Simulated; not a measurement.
# SbGa, HSE06 with spin-orbit coupling: a self-consistent calculation at fixed positions

Program: an electronic-structure code (development build), plane waves with its own PAW datasets. The cell is a known structure type with other elements put in, at an estimated volume. It was generated, and needn't be a real material.

## Input

Lengths are in Å, energies in eV and positions fractional. Keys for the starting density, mixing and convergence are left out.

```yaml
crystal:
  lattice:
    - [3.377145, 0.0, 0.0]
    - [0.0, 3.377145, 0.0]
    - [0.0, 0.0, 3.377145]
  atoms:
    - { symbol: Sb, position: [0.0, 0.0, 0.0] }
    - { symbol: Ga, position: [0.5, 0.5, 0.5] }
kpoints:
  mp_grid: { grid: [3, 3, 3], shift: [0, 0, 0] }
magnetization:
  noncollinear: true
  spin_orbit: true
scf:
  occupations: { method: gaussian, width: 0.1397 }
hamiltonian:
  pseudopotentials: { kind: paw_fr }
  xc: hse06
basis:
  ecutwfc: 420
```

## Result

The hybrid ran on the mesh above. Its free energy and density were then corrected to a 5×5×5 mesh, by adding the change that a PBE run showed between the two meshes.

- Free energy: -10268.7491 eV per cell, -5134.3745 eV per atom (its zero depends on the PAW datasets)
- Valence electrons: 28
- k-points at the start of the run: 4
- Spin: spinor wavefunctions, with every site's spin moment under 0.01 μB

Electrons near each atom are the smooth valence density's integral over a sphere (radii in Å: Sb 1.40, Ga 1.40). The spheres may overlap, only waves up to 11 Å⁻¹ are summed, and the values aren't ionic charges.

| Atom | Electrons |
|---|---|
| Sb 1 | 13.15 |
| Ga 2 | 11.99 |

Long-wave Fourier components of the smooth valence density, as its integral over the cell times exp(-iG·r), in electrons:

| h k l | d, Å | Re | Im |
|---|---|---|---|
| 0 0 1 | 3.377 | 0.06 | 0.00 |
| 0 1 0 | 3.377 | 0.06 | 0.00 |
| 1 0 0 | 3.377 | 0.06 | 0.00 |
| 0 1 1 | 2.388 | 15.0 | 0.00 |
| 0 1 -1 | 2.388 | 15.0 | 0.00 |
| 1 0 1 | 2.388 | 15.0 | 0.00 |
| 1 0 -1 | 2.388 | 15.0 | 0.00 |
| 1 1 0 | 2.388 | 15.0 | 0.00 |
| 1 -1 0 | 2.388 | 15.0 | 0.00 |
| 1 1 1 | 1.950 | -1.14 | 0.00 |
| 1 1 -1 | 1.950 | -1.14 | 0.00 |
| 1 -1 1 | 1.950 | -1.14 | 0.00 |
| 1 -1 -1 | 1.950 | -1.14 | 0.00 |
| 0 0 2 | 1.689 | 10.7 | 0.00 |

This state isn't known to be the ground state.
